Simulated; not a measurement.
# Al2Sn2Sr3, PBE: a self-consistent calculation at fixed positions

Program: an electronic-structure code (development build), plane waves with its own PAW datasets. The cell is a known structure type with other elements put in, then strained and with its atoms displaced. It was generated, and needn't be a real material.

## Input

Lengths are in Å, energies in eV and positions fractional. Keys for the starting density, mixing and convergence are left out.

```yaml
crystal:
  lattice:
    - [0.047528, 0.026748, 5.249982]
    - [4.547562, -0.0089, 0.041748]
    - [2.230029, 9.936754, -2.551353]
  atoms:
    - { symbol: Al, position: [0.535691, 0.063483, 0.883051] }
    - { symbol: Al, position: [0.4935, 0.935558, 0.125478] }
    - { symbol: Sn, position: [0.382757, 0.654548, 0.730179] }
    - { symbol: Sn, position: [0.68509, 0.408396, 0.294698] }
    - { symbol: Sr, position: [0.029081, 0.512363, 0.006975] }
    - { symbol: Sr, position: [0.202761, 0.822367, 0.359247] }
    - { symbol: Sr, position: [0.840567, 0.201653, 0.610669] }
kpoints:
  mp_grid: { grid: [4, 4, 2], shift: [0.5, 0.0, 0.0] }
magnetization:
  spin_polarized: false
scf:
  occupations: { method: fermi_dirac, width: 0.0417 }
  lower_state_search: "off"
hamiltonian:
  pseudopotentials: { kind: paw }
  xc: pbe
basis:
  ecutwfc: 420
```

## Result

- Free energy: -23758.8655 eV per cell, -3394.1236 eV per atom (its zero depends on the PAW datasets)
- Energy extrapolated to zero smearing: -23758.8609 eV per cell
- Valence electrons: 64
- k-points at the start of the run: 16
- Spin: not polarised

Electrons near each atom are the smooth valence density's integral over a sphere (radii in Å: Al 1.40, Sn 1.40, Sr 1.40). The spheres may overlap, only waves up to 11 Å⁻¹ are summed, and the values aren't ionic charges.

| Atom | Electrons |
|---|---|
| Al 1 | 1.98 |
| Al 2 | 2.00 |
| Sn 3 | 12.29 |
| Sn 4 | 12.33 |
| Sr 5 | 7.99 |
| Sr 6 | 8.01 |
| Sr 7 | 7.99 |

Long-wave Fourier components of the smooth valence density, as its integral over the cell times exp(-iG·r), in electrons:

| h k l | d, Å | Re | Im |
|---|---|---|---|
| 0 0 1 | 9.954 | -5.15 | -1.31 |
| 1 0 0 | 5.089 | -3.37 | 0.98 |
| 1 0 -1 | 5.063 | -5.46 | 0.07 |
| 0 0 2 | 4.977 | -13.4 | 2.59 |
| 0 1 0 | 4.437 | -14.1 | 3.18 |
| 0 1 1 | 4.429 | -9.66 | 3.97 |
| 1 0 1 | 4.138 | 10.4 | -6.09 |
| 1 0 -2 | 4.096 | 13.2 | 2.03 |
| 0 1 -1 | 3.758 | 0.78 | 0.10 |
| 0 1 2 | 3.744 | 1.68 | -6.67 |
| 1 1 0 | 3.468 | 20.5 | -8.04 |
| 1 -1 -1 | 3.406 | 21.9 | -0.09 |
| 0 0 3 | 3.318 | 21.3 | -0.98 |
| 1 1 1 | 3.279 | -18.8 | 5.53 |

This state isn't known to be the ground state.
